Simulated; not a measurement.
# Ga4Li4S8, a composed functional: a self-consistent calculation at fixed positions

Program: an electronic-structure code (development build), plane waves with its own PAW datasets. The cell is a slab in vacuum. It was generated, and needn't be a real material.

## Input

Lengths are in Å, energies in eV and positions fractional. Keys for the starting density, mixing and convergence are left out.

```yaml
crystal:
  lattice:
    - [6.079877, 0.0, 0.0]
    - [-0.252029, -6.671868, 0.0]
    - [0.0, 0.0, 20.003836]
  atoms:
    - { symbol: Ga, position: [0.59594, 0.936121, 0.049576] }
    - { symbol: Ga, position: [0.106701, 0.033337, 0.141711] }
    - { symbol: Ga, position: [0.119477, 0.532294, 0.240187] }
    - { symbol: Ga, position: [0.591051, 0.358388, 0.33052] }
    - { symbol: Li, position: [0.10737, 0.579134, 0.052848] }
    - { symbol: Li, position: [0.610116, 0.39802, 0.146407] }
    - { symbol: Li, position: [0.5675, 0.851688, 0.244667] }
    - { symbol: Li, position: [0.094128, 0.007928, 0.340088] }
    - { symbol: S, position: [0.997272, 0.910788, 0.043904] }
    - { symbol: S, position: [0.478952, 0.038048, 0.146813] }
    - { symbol: S, position: [0.472744, 0.504412, 0.243234] }
    - { symbol: S, position: [0.932303, 0.345375, 0.342445] }
    - { symbol: S, position: [0.505327, 0.019294, 0.337277] }
    - { symbol: S, position: [0.97376, 0.842375, 0.235389] }
    - { symbol: S, position: [0.028679, 0.376119, 0.144594] }
    - { symbol: S, position: [0.510646, 0.576109, 0.047664] }
kpoints:
  mp_grid: { grid: [3, 3, 1], shift: [0.5, 0.0, 0.0] }
magnetization:
  spin_polarized: false
scf:
  occupations: { method: methfessel_paxton, width: 0.0256 }
  lower_state_search: "off"
hamiltonian:
  pseudopotentials: { kind: paw }
  xc:
    exchange: { pbe: { weight: 1.0, kappa: 1.073, mu: 0.1424 } }
    correlation: pbe
basis:
  ecutwfc: 420
```

## Result

- Free energy: -22912.5519 eV per cell, -1432.0345 eV per atom (its zero depends on the PAW datasets)
- Energy extrapolated to zero smearing: -22912.5519 eV per cell
- Valence electrons: 112
- k-points at the start of the run: 5
- Spin: not polarised

Electrons near each atom are the smooth valence density's integral over a sphere (radii in Å: Ga 1.40, Li 1.40, S 1.32). The spheres may overlap, only waves up to 11 Å⁻¹ are summed, and the values aren't ionic charges.

| Atom | Electrons |
|---|---|
| Ga 1 | 11.93 |
| Ga 2 | 12.29 |
| Ga 3 | 12.32 |
| Ga 4 | 12.42 |
| Li 5 | 2.81 |
| Li 6 | 2.95 |
| Li 7 | 3.08 |
| Li 8 | 2.60 |
| S 9 | 5.33 |
| S 10 | 5.44 |
| S 11 | 5.58 |
| S 12 | 5.37 |
| S 13 | 5.29 |
| S 14 | 5.35 |
| S 15 | 5.41 |
| S 16 | 5.20 |

Long-wave Fourier components of the smooth valence density, as its integral over the cell times exp(-iG·r), in electrons:

| h k l | d, Å | Re | Im |
|---|---|---|---|
| 0 0 1 | 20.004 | 30.9 | -81.1 |
| 0 0 2 | 10.002 | -23.3 | -20.7 |
| 0 1 0 | 6.672 | 4.17 | -3.10 |
| 0 0 3 | 6.668 | 12.7 | -6.46 |
| 0 1 1 | 6.329 | 7.93 | 16.4 |
| 0 1 -1 | 6.329 | 21.8 | 9.01 |
| 1 0 0 | 6.075 | -2.51 | -1.46 |
| 1 0 1 | 5.813 | -2.79 | -5.16 |
| 1 0 -1 | 5.813 | 6.27 | -1.34 |
| 0 1 2 | 5.550 | 28.4 | -6.44 |
| 0 1 -2 | 5.550 | 6.87 | 24.2 |
| 1 0 2 | 5.193 | -18.7 | -1.36 |
| 1 0 -2 | 5.193 | 1.94 | 18.9 |
| 0 0 4 | 5.001 | -2.55 | -24.2 |

This state isn't known to be the ground state.
